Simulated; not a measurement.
# Ni, HSE06: a self-consistent calculation at fixed positions

Program: an electronic-structure code (development build), plane waves with its own PAW datasets. The cell is a known structure type with other elements put in, then strained and with its atoms displaced. It was generated, and needn't be a real material.

## Input

Lengths are in Å, energies in eV and positions fractional. Keys for the starting density, mixing and convergence are left out.

```yaml
crystal:
  lattice:
    - [-0.020739, 1.677292, 1.67701]
    - [1.791686, -0.076208, 1.732479]
    - [1.797261, 1.738336, -0.081784]
  atoms:
    - { symbol: Ni, position: [0.802799, 0.947167, 0.071887], spin: 2.0 }
kpoints:
  mp_grid: { grid: [9, 8, 8], shift: [0, 0, 0] }
magnetization:
  spin_polarized: true
scf:
  occupations: { method: fermi_dirac, width: 0.07 }
hamiltonian:
  pseudopotentials: { kind: paw }
  xc: hse06
basis:
  ecutwfc: 420
```

## Result

- Free energy: -5837.7506 eV per cell, -5837.7506 eV per atom (its zero depends on the PAW datasets)
- Energy extrapolated to zero smearing: -5837.7485 eV per cell
- Valence electrons: 18
- k-points at the start of the run: 290
- Spin: collinear
- Total spin moment of the cell: about 0.8 μB

Electrons near each atom are the smooth valence density's integral over a sphere (radii in Å: Ni 1.38). The spheres may overlap, only waves up to 11 Å⁻¹ are summed, and the values aren't ionic charges. The spin moments are the program's own, from other spheres that don't overlap.

| Atom | Electrons | Spin moment, μB |
|---|---|---|
| Ni 1 | 17.93 | 0.88 |

Long-wave Fourier components of the smooth valence density, as its integral over the cell times exp(-iG·r), in electrons:

| h k l | d, Å | Re | Im |
|---|---|---|---|
| 0 0 1 | 2.096 | 9.79 | -4.75 |
| 0 1 0 | 2.087 | 10.3 | 3.54 |
| 1 0 0 | 1.998 | 3.41 | 9.91 |
| 1 1 1 | 1.967 | 4.52 | 9.31 |
| 0 1 1 | 1.805 | 9.44 | -1.14 |
| 1 0 1 | 1.742 | 6.49 | 6.51 |
| 1 1 0 | 1.741 | 0.00 | 9.37 |
| 0 1 -1 | 1.283 | 4.53 | 4.52 |
| 1 0 -1 | 1.263 | -0.75 | 6.19 |
| 1 -1 0 | 1.259 | 3.72 | 4.75 |
| 1 1 2 | 1.247 | 4.66 | 3.67 |
| 1 2 1 | 1.244 | 0.72 | 6.04 |
| 2 1 1 | 1.186 | -3.98 | 3.96 |
| 0 1 2 | 1.091 | 3.89 | -2.50 |

This state isn't known to be the ground state.
